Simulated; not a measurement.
# H2Sn2Ga2Ca2, a composed functional: a self-consistent calculation at fixed positions

Program: an electronic-structure code (development build), plane waves with its own PAW datasets. The cell is strained, with displaced atoms. It was generated, and needn't be a real material.

## Input

Lengths are in Å, energies in eV and positions fractional. Keys for the starting density, mixing and convergence are left out.

```yaml
crystal:
  lattice:
    - [6.400807, 3.656815, -0.033236]
    - [-2.147512, 3.680908, 0.012318]
    - [-0.025804, 0.001216, 4.809304]
  atoms:
    - { symbol: H, position: [0.353478, 0.003275, 0.958439] }
    - { symbol: H, position: [0.849619, 0.486018, 0.953546] }
    - { symbol: Sn, position: [0.176756, 0.485662, 0.449532] }
    - { symbol: Sn, position: [0.665925, 0.00182, 0.427045] }
    - { symbol: Ga, position: [0.323929, 0.006297, 0.591392] }
    - { symbol: Ga, position: [0.81934, 0.509342, 0.613691] }
    - { symbol: Ca, position: [0.998986, 0.987804, 0.99386] }
    - { symbol: Ca, position: [0.490968, 0.511807, 0.996994] }
kpoints:
  mp_grid: { grid: [3, 4, 4], shift: [0.0, 0.5, 0.0] }
magnetization:
  spin_polarized: false
scf:
  occupations: { method: fermi_dirac, width: 0.0157 }
  lower_state_search: "off"
hamiltonian:
  pseudopotentials: { kind: paw }
  xc:
    exchange: { pbe: { weight: 1.0, kappa: 0.593, mu: 0.1675 } }
    correlation: pbe
basis:
  ecutwfc: 420
```

## Result

- Free energy: -23101.6033 eV per cell, -2887.7004 eV per atom (its zero depends on the PAW datasets)
- Energy extrapolated to zero smearing: -23101.6033 eV per cell
- Valence electrons: 76
- k-points at the start of the run: 24
- Spin: not polarised

Electrons near each atom are the smooth valence density's integral over a sphere (radii in Å: H 0.66, Sn 1.40, Ga 1.40, Ca 1.40). The spheres may overlap, only waves up to 11 Å⁻¹ are summed, and the values aren't ionic charges.

| Atom | Electrons |
|---|---|
| H 1 | 0.64 |
| H 2 | 0.66 |
| Sn 3 | 12.52 |
| Sn 4 | 12.47 |
| Ga 5 | 12.38 |
| Ga 6 | 12.33 |
| Ca 7 | 8.45 |
| Ca 8 | 8.48 |

Long-wave Fourier components of the smooth valence density, as its integral over the cell times exp(-iG·r), in electrons:

| h k l | d, Å | Re | Im |
|---|---|---|---|
| 1 0 0 | 7.371 | -1.08 | -0.68 |
| 0 0 1 | 4.809 | -21.2 | 5.79 |
| 0 1 0 | 4.261 | 0.05 | 0.14 |
| 1 0 -1 | 4.044 | 0.97 | -0.24 |
| 1 0 1 | 4.011 | 0.76 | 2.44 |
| 1 -1 0 | 3.704 | -4.38 | -2.09 |
| 2 0 0 | 3.686 | -10.6 | 2.07 |
| 1 1 0 | 3.675 | -7.37 | -1.96 |
| 0 1 1 | 3.199 | -0.80 | -0.54 |
| 0 1 -1 | 3.180 | 0.09 | 3.60 |
| 1 -1 -1 | 2.948 | 6.50 | 0.57 |
| 2 0 -1 | 2.938 | 41.4 | 6.21 |
| 1 -1 1 | 2.921 | 37.5 | -2.03 |
| 1 1 1 | 2.921 | 39.4 | -2.75 |

This state isn't known to be the ground state.
